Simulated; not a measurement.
# Ni10Tb2, PBE: a self-consistent calculation at fixed positions

Program: an electronic-structure code (development build), plane waves with its own PAW datasets. The cell matches entry 1523789 of the Crystallography Open Database, at 1.010 times its volume per atom.

## Input

Lengths are in Å, energies in eV and positions fractional. Keys for the starting density, mixing and convergence are left out.

```yaml
crystal:
  lattice:
    - [9.81943083, 0.0, 0.0]
    - [-2.45485771, 4.25193995, 0.0]
    - [0.0, 0.0, 3.97873546]
  atoms:
    - { symbol: Ni, position: [0.25, 0.0, 0.5], spin: 2.0 }
    - { symbol: Ni, position: [0.75, 0.0, 0.5], spin: 2.0 }
    - { symbol: Ni, position: [0.25, 0.5, 0.5], spin: 2.0 }
    - { symbol: Ni, position: [0.75, 0.5, 0.5], spin: 2.0 }
    - { symbol: Ni, position: [0.0, 0.5, 0.5], spin: 2.0 }
    - { symbol: Ni, position: [0.5, 0.5, 0.5], spin: 2.0 }
    - { symbol: Ni, position: [0.16665, 0.6667, 0.0], spin: 2.0 }
    - { symbol: Ni, position: [0.66665, 0.6667, 0.0], spin: 2.0 }
    - { symbol: Ni, position: [0.3333, 0.3333, 0.0], spin: 2.0 }
    - { symbol: Ni, position: [0.8333, 0.3333, 0.0], spin: 2.0 }
    - { symbol: Tb, position: [0.0, 0.0, 0.0], spin: 6.0 }
    - { symbol: Tb, position: [0.5, 0.0, 0.0], spin: 6.0 }
kpoints:
  mp_grid: { grid: [2, 4, 5], shift: [0.5, 0.0, 0.5] }
magnetization:
  spin_polarized: true
scf:
  occupations: { method: cold, width: 0.0172 }
hamiltonian:
  pseudopotentials: { kind: paw }
  xc: pbe
basis:
  ecutwfc: 420
```

## Result

- Free energy: -78288.3978 eV per cell, -6524.0331 eV per atom (its zero depends on the PAW datasets)
- Energy extrapolated to zero smearing: -78288.3978 eV per cell
- Valence electrons: 218
- k-points at the start of the run: 12
- Spin: collinear

Electrons near each atom are the smooth valence density's integral over a sphere (radii in Å: Ni 1.38, Tb 1.40). The spheres may overlap, only waves up to 11 Å⁻¹ are summed, and the values aren't ionic charges. The spin moments are the program's own, from other spheres that don't overlap.

| Atom | Electrons | Spin moment, μB |
|---|---|---|
| Ni 1 | 17.89 | 0.33 |
| Ni 2 | 17.89 | 0.33 |
| Ni 3 | 17.89 | 0.33 |
| Ni 4 | 17.89 | 0.33 |
| Ni 5 | 17.88 | 0.34 |
| Ni 6 | 17.88 | 0.34 |
| Ni 7 | 17.89 | 0.32 |
| Ni 8 | 17.89 | 0.32 |
| Ni 9 | 17.89 | 0.32 |
| Ni 10 | 17.89 | 0.32 |
| Tb 11 | 16.75 | 5.88 |
| Tb 12 | 16.75 | 5.88 |

Long-wave Fourier components of the smooth valence density, as its integral over the cell times exp(-iG·r), in electrons:

| h k l | d, Å | Re | Im |
|---|---|---|---|
| 0 1 0 | 4.252 | -33.5 | 0.00 |
| 2 -1 0 | 4.252 | -33.5 | -0.01 |
| 2 0 0 | 4.252 | -33.5 | -0.01 |
| 0 0 1 | 3.979 | -2.59 | 0.00 |
| 0 1 1 | 2.905 | 22.4 | 0.00 |
| 0 1 -1 | 2.905 | 22.4 | 0.00 |
| 2 -1 1 | 2.905 | 22.4 | -0.01 |
| 2 -1 -1 | 2.905 | 22.4 | -0.01 |
| 2 0 1 | 2.905 | 22.4 | -0.01 |
| 2 0 -1 | 2.905 | 22.4 | -0.01 |
| 2 -2 0 | 2.455 | 43.4 | 0.02 |
| 2 1 0 | 2.455 | 43.3 | 0.02 |
| 4 -1 0 | 2.455 | 43.4 | 0.03 |
| 0 2 0 | 2.126 | 60.1 | 0.00 |

This state isn't known to be the ground state. An open f shell has many self-consistent states, and a run often ends in a higher one.
